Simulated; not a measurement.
# Sr2Cd2, a composed functional: a self-consistent calculation at fixed positions

Program: an electronic-structure code (development build), plane waves with its own PAW datasets. The cell is strained, with displaced atoms. It was generated, and needn't be a real material.

## Input

Lengths are in Å, energies in eV and positions fractional. Keys for the starting density, mixing and convergence are left out.

```yaml
crystal:
  lattice:
    - [3.895376, -0.044959, -3.870538]
    - [-0.026396, 3.902564, 0.018563]
    - [3.846798, -0.007834, 3.82196]
  atoms:
    - { symbol: Sr, position: [0.998641, 0.442734, 0.541789] }
    - { symbol: Sr, position: [0.453699, 0.545627, 0.039981] }
    - { symbol: Cd, position: [0.906875, 0.995517, 0.974357] }
    - { symbol: Cd, position: [0.407495, 0.062015, 0.49179] }
kpoints:
  mp_grid: { grid: [2, 3, 2], shift: [0, 0, 0] }
magnetization:
  spin_polarized: false
scf:
  occupations: { method: fermi_dirac }
hamiltonian:
  pseudopotentials: { kind: paw }
  xc:
    exchange: pbe
    correlation: pbe
    exx: { coeff: 0.245, omega: 0.289 }
basis:
  ecutwfc: 420
```

## Result

The hybrid ran on the mesh above. Its free energy and density were then corrected to a 4×5×4 mesh, by adding the change that a PBE run showed between the two meshes.

- Free energy: -23609.2975 eV per cell, -5902.3244 eV per atom (its zero depends on the PAW datasets)
- Valence electrons: 60
- k-points at the start of the run: 8
- Spin: not polarised

Electrons near each atom are the smooth valence density's integral over a sphere (radii in Å: Sr 1.40, Cd 1.40). The spheres may overlap, only waves up to 11 Å⁻¹ are summed, and the values aren't ionic charges.

| Atom | Electrons |
|---|---|
| Sr 1 | 8.14 |
| Sr 2 | 8.08 |
| Cd 3 | 18.80 |
| Cd 4 | 18.85 |

Long-wave Fourier components of the smooth valence density, as its integral over the cell times exp(-iG·r), in electrons:

| h k l | d, Å | Re | Im |
|---|---|---|---|
| 1 0 0 | 5.491 | 0.28 | -2.05 |
| 0 0 1 | 5.423 | -0.18 | 1.99 |
| 0 1 0 | 3.902 | 18.7 | -5.92 |
| 1 0 1 | 3.871 | 12.3 | 21.1 |
| 1 0 -1 | 3.846 | 16.8 | 9.62 |
| 1 -1 0 | 3.205 | 3.50 | 0.16 |
| 0 1 -1 | 3.171 | 0.35 | 7.14 |
| 0 1 1 | 3.163 | 1.18 | 10.2 |
| 1 1 0 | 3.156 | -1.92 | 3.59 |
| 1 -1 1 | 2.767 | 23.4 | 18.1 |
| 1 -1 -1 | 2.752 | 26.1 | 17.6 |
| 2 0 0 | 2.745 | 17.4 | 25.5 |
| 1 1 1 | 2.730 | 29.1 | 11.2 |
| 1 1 -1 | 2.726 | 30.9 | 10.6 |

This state isn't known to be the ground state.
